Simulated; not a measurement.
# Cs2N2O6, RPBE: a self-consistent calculation at fixed positions

Program: an electronic-structure code (development build), plane waves with its own PAW datasets. The cell is strained, with displaced atoms. It was generated, and needn't be a real material. It carries a charge of -2 e.

## Input

Lengths are in Å, energies in eV and positions fractional. Keys for the starting density, mixing and convergence are left out.

```yaml
crystal:
  lattice:
    - [5.890973, 0.081978, -0.058188]
    - [0.072231, 4.947782, 0.079621]
    - [-0.049625, 0.077066, 4.923953]
  atoms:
    - { symbol: Cs, position: [0.009883, 0.494106, 0.595703] }
    - { symbol: Cs, position: [0.491537, 0.978827, 0.414059] }
    - { symbol: "N", position: [0.999, 0.00565, 0.021624] }
    - { symbol: "N", position: [0.494347, 0.501127, 0.999535] }
    - { symbol: O, position: [0.173827, 0.995389, 0.876929] }
    - { symbol: O, position: [0.816738, 0.005169, 0.878626] }
    - { symbol: O, position: [0.677141, 0.505515, 0.133331] }
    - { symbol: O, position: [0.310872, 0.516517, 0.100459] }
    - { symbol: O, position: [0.007566, 0.010537, 0.233836] }
    - { symbol: O, position: [0.514057, 0.50232, 0.776063] }
kpoints:
  mp_grid: { grid: [3, 4, 4], shift: [0.0, 0.0, 0.5] }
magnetization:
  spin_polarized: false
scf:
  occupations: { method: fermi_dirac }
  lower_state_search: "off"
hamiltonian:
  pseudopotentials: { kind: paw }
  xc: rpbe
total_charge: -2
basis:
  ecutwfc: 420
```

## Result

- Free energy: -15517.2292 eV per cell, -1551.7229 eV per atom (its zero depends on the PAW datasets)
- Energy extrapolated to zero smearing: -15517.1515 eV per cell
- Valence electrons: 66
- k-points at the start of the run: 24
- Spin: not polarised

Electrons near each atom are the smooth valence density's integral over a sphere (radii in Å: Cs 1.40, N 1.02, O 0.95). The spheres may overlap, only waves up to 11 Å⁻¹ are summed, and the values aren't ionic charges.

| Atom | Electrons |
|---|---|
| Cs 1 | 6.86 |
| Cs 2 | 6.85 |
| N 3 | 7.82 |
| N 4 | 7.80 |
| O 5 | 6.10 |
| O 6 | 6.07 |
| O 7 | 6.12 |
| O 8 | 6.23 |
| O 9 | 6.67 |
| O 10 | 6.49 |

Long-wave Fourier components of the smooth valence density, as the integral over the cell of the density times exp(-iG·r), in electrons:

| h k l | d, Å | Re | Im |
|---|---|---|---|
| 1 0 0 | 5.888 | 0.30 | -0.65 |
| 0 1 0 | 4.944 | -0.05 | 0.88 |
| 0 0 1 | 4.921 | 15.6 | 0.10 |
| 1 1 0 | 3.842 | 17.5 | -1.83 |
| 1 0 -1 | 3.815 | 0.02 | -0.42 |
| 1 0 1 | 3.738 | -0.17 | -0.16 |
| 1 -1 0 | 3.734 | 16.3 | 1.28 |
| 0 1 1 | 3.546 | -0.19 | -1.02 |
| 0 1 -1 | 3.433 | -0.93 | 0.96 |
| 1 1 1 | 3.045 | 17.0 | 0.58 |
| 1 -1 -1 | 3.030 | 17.3 | 1.04 |
| 1 1 -1 | 3.011 | 19.2 | 1.19 |
| 2 0 0 | 2.944 | 8.61 | -1.83 |
| 1 -1 1 | 2.922 | 16.5 | 0.38 |

This state isn't known to be the ground state.
